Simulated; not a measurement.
# Cs2Br2Cl8, r2SCAN: a self-consistent calculation at fixed positions

Program: an electronic-structure code (development build), plane waves with its own PAW datasets. The cell is a known structure type with other elements put in, at an estimated volume. It was generated, and needn't be a real material.

## Input

Lengths are in Å, energies in eV and positions fractional. Keys for the starting density, mixing and convergence are left out.

```yaml
crystal:
  lattice:
    - [0.0, 7.773123, 0.0]
    - [6.305858, 0.0, 0.0]
    - [3.152929, 3.886561, -7.016992]
  atoms:
    - { symbol: Cs, position: [0.21714, 0.21714, 0.56572] }
    - { symbol: Cs, position: [0.78286, 0.78286, 0.43428] }
    - { symbol: Br, position: [0.5, 0.0, 0.0] }
    - { symbol: Br, position: [0.0, 0.5, 0.0] }
    - { symbol: Cl, position: [0.34482, 0.84482, 0.31036] }
    - { symbol: Cl, position: [0.65518, 0.15518, 0.68964] }
    - { symbol: Cl, position: [0.30439, 0.611, 0.778] }
    - { symbol: Cl, position: [0.91761, 0.611, 0.778] }
    - { symbol: Cl, position: [0.69561, 0.389, 0.222] }
    - { symbol: Cl, position: [0.08239, 0.389, 0.222] }
    - { symbol: Cl, position: [0.7777, 0.0, 0.0] }
    - { symbol: Cl, position: [0.2223, 0.0, 0.0] }
kpoints:
  mp_grid: { grid: [3, 3, 3], shift: [0.0, 0.0, 0.5] }
magnetization:
  spin_polarized: false
scf:
  occupations: { method: fermi_dirac, width: 0.0134 }
  lower_state_search: "off"
hamiltonian:
  pseudopotentials: { kind: paw }
  xc: r2scan
basis:
  ecutwfc: 500
```

## Result

- Free energy: -25632.6870 eV per cell, -2136.0572 eV per atom (its zero depends on the PAW datasets)
- Energy extrapolated to zero smearing: -25632.6870 eV per cell
- Valence electrons: 88
- k-points at the start of the run: 8
- Spin: not polarised

Electrons near each atom are the smooth valence density's integral over a sphere (radii in Å: Cs 1.40, Br 1.40, Cl 1.28). The spheres may overlap, only waves up to 11 Å⁻¹ are summed, and the values aren't ionic charges.

| Atom | Electrons |
|---|---|
| Cs 1 | 6.68 |
| Cs 2 | 6.68 |
| Br 3 | 6.68 |
| Br 4 | 6.69 |
| Cl 5 | 6.30 |
| Cl 6 | 6.30 |
| Cl 7 | 6.32 |
| Cl 8 | 6.32 |
| Cl 9 | 6.32 |
| Cl 10 | 6.32 |
| Cl 11 | 6.34 |
| Cl 12 | 6.34 |

Long-wave Fourier components of the smooth valence density, as its integral over the cell times exp(-iG·r), in electrons:

| h k l | d, Å | Re | Im |
|---|---|---|---|
| 0 0 1 | 7.017 | 10.8 | 0.00 |
| 1 0 0 | 6.800 | 4.62 | 0.00 |
| 1 0 1 | 6.800 | 4.62 | 0.00 |
| 0 1 0 | 5.752 | 2.93 | 0.00 |
| 0 1 1 | 5.752 | 2.93 | 0.00 |
| 1 1 1 | 4.897 | -14.6 | 0.00 |
| 1 -1 0 | 4.897 | -14.6 | 0.00 |
| 1 1 0 | 4.016 | -12.3 | 0.00 |
| 1 1 2 | 4.016 | -12.3 | 0.00 |
| 1 -1 -1 | 4.016 | -12.3 | 0.00 |
| 1 -1 1 | 4.016 | -12.3 | 0.00 |
| 1 0 -1 | 4.008 | 2.17 | 0.00 |
| 1 0 2 | 4.008 | 2.17 | 0.00 |
| 2 0 1 | 3.887 | 2.97 | 0.00 |

This state isn't known to be the ground state.
